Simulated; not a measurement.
# NaZn4As3, PBE: a self-consistent calculation at fixed positions

Program: an electronic-structure code (development build), plane waves with its own PAW datasets. The cell matches entry 4326072 of the Crystallography Open Database, at 1.042 times its volume per atom.

## Input

Lengths are in Å, energies in eV and positions fractional. Keys for the starting density, mixing and convergence are left out.

```yaml
crystal:
  lattice:
    - [2.11326, 3.660268, 0.0]
    - [-2.11326, 3.660268, 0.0]
    - [0.0, -2.440179, 11.103391]
  atoms:
    - { symbol: Na, position: [0.5, 0.5, 0.5] }
    - { symbol: Zn, position: [0.09206, 0.09206, 0.27618] }
    - { symbol: Zn, position: [0.90794, 0.90794, 0.72382] }
    - { symbol: Zn, position: [0.3006, 0.3006, 0.9018] }
    - { symbol: Zn, position: [0.6994, 0.6994, 0.0982] }
    - { symbol: As, position: [0.22599, 0.22599, 0.67797] }
    - { symbol: As, position: [0.77401, 0.77401, 0.32203] }
    - { symbol: As, position: [0.0, 0.0, 0.0] }
kpoints:
  mp_grid: { grid: [5, 5, 2], shift: [0.0, 0.0, 0.5] }
magnetization:
  spin_polarized: false
scf:
  occupations: { method: fermi_dirac }
  lower_state_search: "off"
hamiltonian:
  pseudopotentials: { kind: paw }
  xc: pbe
basis:
  ecutwfc: 420
```

## Result

- Free energy: -29332.9222 eV per cell, -3666.6153 eV per atom (its zero depends on the PAW datasets)
- Energy extrapolated to zero smearing: -29332.9075 eV per cell
- Valence electrons: 102
- k-points at the start of the run: 15
- Spin: not polarised

Electrons near each atom are the smooth valence density's integral over a sphere (radii in Å: Na 1.40, Zn 1.40, As 1.40). The spheres may overlap, only waves up to 11 Å⁻¹ are summed, and the values aren't ionic charges.

| Atom | Electrons |
|---|---|
| Na 1 | 8.18 |
| Zn 2 | 11.25 |
| Zn 3 | 11.25 |
| Zn 4 | 11.16 |
| Zn 5 | 11.16 |
| As 6 | 14.21 |
| As 7 | 14.21 |
| As 8 | 14.11 |

Long-wave Fourier components of the smooth valence density, as its integral over the cell times exp(-iG·r), in electrons:

| h k l | d, Å | Re | Im |
|---|---|---|---|
| 0 0 1 | 11.103 | 8.24 | 0.00 |
| 0 0 2 | 5.552 | -8.27 | 0.00 |
| 0 0 3 | 3.701 | 30.2 | 0.00 |
| 1 0 0 | 3.638 | 17.3 | 0.00 |
| 1 1 -1 | 3.638 | 17.3 | 0.00 |
| 0 1 0 | 3.638 | 17.3 | 0.00 |
| 1 1 0 | 3.575 | -10.5 | 0.00 |
| 1 0 -1 | 3.575 | -10.5 | 0.00 |
| 0 1 -1 | 3.575 | -10.5 | 0.00 |
| 1 0 1 | 3.351 | 28.7 | 0.00 |
| 1 1 -2 | 3.351 | 28.7 | 0.00 |
| 0 1 1 | 3.351 | 28.7 | 0.00 |
| 1 0 -2 | 3.208 | -16.1 | 0.00 |
| 1 1 1 | 3.208 | -16.1 | 0.00 |

This state isn't known to be the ground state.
